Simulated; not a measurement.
# Si8Y4, r2SCAN: a self-consistent calculation at fixed positions

Program: an electronic-structure code (development build), plane waves with its own PAW datasets. The cell is a slab in vacuum. It was generated, and needn't be a real material.

## Input

Lengths are in Å, energies in eV and positions fractional. Keys for the starting density, mixing and convergence are left out.

```yaml
crystal:
  lattice:
    - [3.897957, 0.0, 0.0]
    - [0.022212, -4.145488, 0.0]
    - [0.0, 0.0, 29.09854761]
  atoms:
    - { symbol: Si, position: [0.075937, 0.488965, 0.32630421] }
    - { symbol: Si, position: [0.584552, 0.510129, 0.4398571] }
    - { symbol: Si, position: [0.070281, 0.512793, 0.55697757] }
    - { symbol: Si, position: [0.571327, 0.52936, 0.66791071] }
    - { symbol: Si, position: [0.578879, 0.498982, 0.2921108] }
    - { symbol: Si, position: [0.062403, 0.486452, 0.40665907] }
    - { symbol: Si, position: [0.553091, 0.495579, 0.51911783] }
    - { symbol: Si, position: [0.055577, 0.503719, 0.63143398] }
    - { symbol: "Y", position: [0.567493, 0.979883, 0.36577076] }
    - { symbol: "Y", position: [0.077747, 0.018843, 0.48088729] }
    - { symbol: "Y", position: [0.563275, 0.003017, 0.59285092] }
    - { symbol: "Y", position: [0.0094, 0.000509, 0.7078892] }
kpoints:
  mp_grid: { grid: [5, 4, 1], shift: [0.0, 0.0, 0.0] }
magnetization:
  spin_polarized: false
scf:
  occupations: { method: fermi_dirac }
  lower_state_search: "off"
hamiltonian:
  pseudopotentials: { kind: paw }
  xc: r2scan
efield:
  axis: 3
  dipole_correction: true
basis:
  ecutwfc: 500
```

## Result

- Free energy: -20554.2261 eV per cell, -1712.8522 eV per atom (its zero depends on the PAW datasets)
- Energy extrapolated to zero smearing: -20554.1261 eV per cell
- Valence electrons: 76
- k-points at the start of the run: 11
- Spin: not polarised

Electrons near each atom are the smooth valence density's integral over a sphere (radii in Å: Si 1.40, Y 1.40). The spheres may overlap, only waves up to 11 Å⁻¹ are summed, and the values aren't ionic charges.

| Atom | Electrons |
|---|---|
| Si 1 | 3.74 |
| Si 2 | 3.95 |
| Si 3 | 3.98 |
| Si 4 | 3.70 |
| Si 5 | 3.48 |
| Si 6 | 3.94 |
| Si 7 | 3.88 |
| Si 8 | 3.98 |
| Y 9 | 8.94 |
| Y 10 | 8.97 |
| Y 11 | 8.98 |
| Y 12 | 8.80 |

Long-wave Fourier components of the smooth valence density, as its integral over the cell times exp(-iG·r), in electrons:

| h k l | d, Å | Re | Im |
|---|---|---|---|
| 0 0 1 | 29.099 | -52.0 | 4.29 |
| 0 0 2 | 14.549 | 7.15 | -1.42 |
| 0 0 3 | 9.700 | 14.3 | -3.63 |
| 0 0 4 | 7.275 | -5.81 | 2.02 |
| 0 0 5 | 5.820 | -5.70 | 4.28 |
| 0 0 6 | 4.850 | 3.70 | -4.74 |
| 0 0 7 | 4.157 | 1.73 | -4.43 |
| 0 1 0 | 4.146 | 11.6 | 0.26 |
| 0 1 1 | 4.104 | -7.92 | 5.91 |
| 0 1 -1 | 4.104 | -8.01 | -5.67 |
| 0 1 2 | 3.987 | 1.02 | -2.72 |
| 0 1 -2 | 3.987 | 1.35 | 0.80 |
| 1 0 0 | 3.898 | 0.23 | 2.16 |
| 1 0 1 | 3.863 | 1.73 | 5.95 |

This state isn't known to be the ground state.
